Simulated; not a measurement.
# K2YMoO6, PBE: a self-consistent calculation at fixed positions

Program: an electronic-structure code (development build), plane waves with its own PAW datasets. The cell is a known structure type with other elements put in, at an estimated volume. It was generated, and needn't be a real material.

## Input

Lengths are in Å, energies in eV and positions fractional. Keys for the starting density, mixing and convergence are left out.

```yaml
crystal:
  lattice:
    - [0.0, 4.225361, 4.225361]
    - [4.225361, 0.0, 4.225361]
    - [4.225361, 4.225361, 0.0]
  atoms:
    - { symbol: K, position: [0.25, 0.25, 0.25] }
    - { symbol: K, position: [0.75, 0.75, 0.75] }
    - { symbol: "Y", position: [0.0, 0.0, 0.0] }
    - { symbol: Mo, position: [0.5, 0.5, 0.5] }
    - { symbol: O, position: [0.72814, 0.27186, 0.27186] }
    - { symbol: O, position: [0.27186, 0.72814, 0.27186] }
    - { symbol: O, position: [0.27186, 0.72814, 0.72814] }
    - { symbol: O, position: [0.72814, 0.27186, 0.72814] }
    - { symbol: O, position: [0.27186, 0.27186, 0.72814] }
    - { symbol: O, position: [0.72814, 0.72814, 0.27186] }
kpoints:
  mp_grid: { grid: [4, 4, 4], shift: [0.0, 0.0, 0.0] }
magnetization:
  spin_polarized: false
scf:
  occupations: { method: fermi_dirac, width: 0.0133 }
  lower_state_search: "off"
hamiltonian:
  pseudopotentials: { kind: paw }
  xc: pbe
basis:
  ecutwfc: 420
```

## Result

- Free energy: -15292.1019 eV per cell, -1529.2102 eV per atom (its zero depends on the PAW datasets)
- Energy extrapolated to zero smearing: -15292.0973 eV per cell
- Valence electrons: 79
- k-points at the start of the run: 8
- Spin: not polarised

Electrons near each atom are the smooth valence density's integral over a sphere (radii in Å: K 1.40, Y 1.40, Mo 1.40, O 0.95). The spheres may overlap, only waves up to 11 Å⁻¹ are summed, and the values aren't ionic charges.

| Atom | Electrons |
|---|---|
| K 1 | 7.85 |
| K 2 | 7.85 |
| Y 3 | 8.94 |
| Mo 4 | 13.61 |
| O 5 | 5.66 |
| O 6 | 5.66 |
| O 7 | 5.66 |
| O 8 | 5.66 |
| O 9 | 5.66 |
| O 10 | 5.66 |

Long-wave Fourier components of the smooth valence density, as its integral over the cell times exp(-iG·r), in electrons:

| h k l | d, Å | Re | Im |
|---|---|---|---|
| 0 0 1 | 4.879 | -7.26 | 0.00 |
| 0 1 0 | 4.879 | -7.26 | 0.00 |
| 1 0 0 | 4.879 | -7.26 | 0.00 |
| 1 1 1 | 4.879 | -7.26 | 0.00 |
| 0 1 1 | 4.225 | 14.9 | 0.00 |
| 1 0 1 | 4.225 | 14.9 | 0.00 |
| 1 1 0 | 4.225 | 14.9 | 0.00 |
| 0 1 -1 | 2.988 | 14.4 | 0.00 |
| 1 0 -1 | 2.988 | 14.4 | 0.00 |
| 1 1 2 | 2.988 | 14.4 | 0.00 |
| 1 -1 0 | 2.988 | 14.4 | 0.00 |
| 1 2 1 | 2.988 | 14.4 | 0.00 |
| 2 1 1 | 2.988 | 14.4 | 0.00 |
| 0 1 2 | 2.548 | -0.86 | 0.00 |

This state isn't known to be the ground state.
